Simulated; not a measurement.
# Hg4Si8Al, a composed functional: a self-consistent calculation at fixed positions

Program: an electronic-structure code (development build), plane waves with its own PAW datasets. The cell is a known structure type with other elements put in, then strained and with its atoms displaced. It was generated, and needn't be a real material.

## Input

Lengths are in Å, energies in eV and positions fractional. Keys for the starting density, mixing and convergence are left out.

```yaml
crystal:
  lattice:
    - [6.822092, -0.019866, -0.070439]
    - [3.355135, 5.958104, -0.184824]
    - [3.308908, 1.822852, 5.540368]
  atoms:
    - { symbol: Hg, position: [0.399483, 0.408891, 0.399725] }
    - { symbol: Si, position: [0.635419, 0.645204, 0.624121] }
    - { symbol: Si, position: [0.645364, 0.665141, 0.095431] }
    - { symbol: Si, position: [0.107324, 0.621549, 0.655541] }
    - { symbol: Si, position: [0.641414, 0.08547, 0.64912] }
    - { symbol: Al, position: [0.996448, 0.013274, 0.002181] }
    - { symbol: Si, position: [0.118248, 0.123282, 0.633602] }
    - { symbol: Si, position: [0.565758, 0.176158, 0.140438] }
    - { symbol: Si, position: [0.138208, 0.58661, 0.171687] }
    - { symbol: Si, position: [0.139609, 0.138016, 0.132161] }
    - { symbol: Hg, position: [0.421907, 0.388051, 0.806286] }
    - { symbol: Hg, position: [0.826255, 0.410492, 0.372595] }
    - { symbol: Hg, position: [0.427921, 0.823735, 0.367806] }
kpoints:
  mp_grid: { grid: [3, 3, 3], shift: [0.5, 0.5, 0.5] }
magnetization:
  spin_polarized: false
scf:
  occupations: { method: gaussian, width: 0.0491 }
  lower_state_search: "off"
hamiltonian:
  pseudopotentials: { kind: paw }
  xc: { exchange: { slater: 0.28, rpbe: 0.72 }, correlation: pbe }
basis:
  ecutwfc: 420
```

## Result

- Free energy: -60385.5215 eV per cell, -4645.0401 eV per atom (its zero depends on the PAW datasets)
- Energy extrapolated to zero smearing: -60385.5170 eV per cell
- Valence electrons: 115
- k-points at the start of the run: 14
- Spin: not polarised

Electrons near each atom are the smooth valence density's integral over a sphere (radii in Å: Hg 1.40, Si 1.40, Al 1.40). The spheres may overlap, only waves up to 11 Å⁻¹ are summed, and the values aren't ionic charges.

| Atom | Electrons |
|---|---|
| Hg 1 | 19.34 |
| Si 2 | 3.69 |
| Si 3 | 4.04 |
| Si 4 | 3.52 |
| Si 5 | 3.44 |
| Al 6 | 2.77 |
| Si 7 | 3.31 |
| Si 8 | 3.53 |
| Si 9 | 3.38 |
| Si 10 | 3.42 |
| Hg 11 | 19.38 |
| Hg 12 | 19.32 |
| Hg 13 | 19.40 |

Long-wave Fourier components of the smooth valence density, as its integral over the cell times exp(-iG·r), in electrons:

| h k l | d, Å | Re | Im |
|---|---|---|---|
| 0 1 0 | 5.716 | -32.6 | -14.4 |
| 0 0 1 | 5.619 | -29.3 | -18.6 |
| 1 0 0 | 5.607 | -34.6 | -10.7 |
| 1 1 1 | 5.475 | -32.2 | 17.4 |
| 1 1 0 | 4.939 | 12.0 | -2.19 |
| 1 0 1 | 4.872 | 16.2 | -0.26 |
| 0 1 1 | 4.750 | 20.4 | 0.69 |
| 0 1 -1 | 3.530 | 3.30 | -2.27 |
| 1 -1 0 | 3.454 | 5.83 | -0.35 |
| 1 0 -1 | 3.433 | 4.19 | -0.46 |
| 1 2 1 | 3.414 | 5.13 | 1.31 |
| 2 1 1 | 3.410 | 4.04 | -4.80 |
| 1 1 2 | 3.350 | 5.05 | 4.07 |
| 1 2 0 | 2.996 | 11.4 | -20.8 |

This state isn't known to be the ground state.
